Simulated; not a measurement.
# F12As2Sr, r2SCAN: a self-consistent calculation at fixed positions

Program: an electronic-structure code (development build), plane waves with its own PAW datasets. The cell is a known structure type with other elements put in, then strained and with its atoms displaced. It was generated, and needn't be a real material.

## Input

Lengths are in Å, energies in eV and positions fractional. Keys for the starting density, mixing and convergence are left out.

```yaml
crystal:
  lattice:
    - [4.806929, 0.025856, 0.0862]
    - [-2.203793, 4.463649, -0.080605]
    - [-1.388916, -3.24388, 7.777275]
  atoms:
    - { symbol: F, position: [0.253993, 0.806703, 0.513217] }
    - { symbol: As, position: [0.906457, 0.645414, 0.397652] }
    - { symbol: As, position: [0.57165, 0.242213, 0.904147] }
    - { symbol: F, position: [0.173145, 0.000392, 0.77587] }
    - { symbol: F, position: [0.78364, 0.835433, 0.508671] }
    - { symbol: F, position: [0.447317, 0.473964, 0.003294] }
    - { symbol: F, position: [0.611048, 0.493678, 0.779611] }
    - { symbol: F, position: [0.68613, 0.048013, 0.791103] }
    - { symbol: F, position: [0.982822, 0.392334, 0.27803] }
    - { symbol: F, position: [0.508691, 0.40094, 0.293375] }
    - { symbol: F, position: [0.521257, 0.087279, 0.024932] }
    - { symbol: F, position: [0.966618, 0.808674, 0.254126] }
    - { symbol: F, position: [0.980047, 0.501738, 0.031884] }
    - { symbol: Sr, position: [0.979112, 0.97445, 0.005976] }
    - { symbol: F, position: [0.883256, 0.386224, 0.518836] }
kpoints:
  mp_grid: { grid: [5, 5, 3], shift: [0.0, 0.0, 0.0] }
magnetization:
  spin_polarized: false
scf:
  occupations: { method: fermi_dirac }
  lower_state_search: "off"
hamiltonian:
  pseudopotentials: { kind: paw }
  xc: r2scan
basis:
  ecutwfc: 500
```

## Result

- Free energy: -22995.8724 eV per cell, -1533.0582 eV per atom (its zero depends on the PAW datasets)
- Energy extrapolated to zero smearing: -22995.8724 eV per cell
- Valence electrons: 124
- k-points at the start of the run: 38
- Spin: not polarised

Electrons near each atom are the smooth valence density's integral over a sphere (radii in Å: F 0.96, As 1.40, Sr 1.40). The spheres may overlap, only waves up to 11 Å⁻¹ are summed, and the values aren't ionic charges.

| Atom | Electrons |
|---|---|
| F 1 | 7.08 |
| As 2 | 20.84 |
| As 3 | 20.90 |
| F 4 | 6.88 |
| F 5 | 7.06 |
| F 6 | 6.97 |
| F 7 | 6.80 |
| F 8 | 7.08 |
| F 9 | 7.01 |
| F 10 | 6.91 |
| F 11 | 7.26 |
| F 12 | 6.94 |
| F 13 | 6.88 |
| Sr 14 | 8.22 |
| F 15 | 6.80 |

Long-wave Fourier components of the smooth valence density, as its integral over the cell times exp(-iG·r), in electrons:

| h k l | d, Å | Re | Im |
|---|---|---|---|
| 0 0 1 | 7.771 | 9.11 | -1.73 |
| 0 1 -1 | 4.426 | -3.37 | -44.2 |
| 1 0 -1 | 4.218 | -21.3 | 18.1 |
| 1 -1 0 | 4.135 | -5.41 | -34.7 |
| 0 1 0 | 4.118 | -8.58 | -2.46 |
| 1 0 0 | 4.101 | 7.19 | 22.1 |
| 0 0 2 | 3.885 | 14.8 | 25.7 |
| 1 -1 1 | 3.769 | 0.60 | -2.40 |
| 0 1 -2 | 3.622 | -5.84 | 11.2 |
| 1 -1 -1 | 3.542 | 4.69 | -0.24 |
| 1 0 -2 | 3.409 | 12.9 | 6.82 |
| 1 0 1 | 3.230 | -21.1 | -22.7 |
| 0 1 1 | 3.162 | 16.6 | -7.09 |
| 1 -1 2 | 2.943 | 5.55 | 2.25 |

This state isn't known to be the ground state.
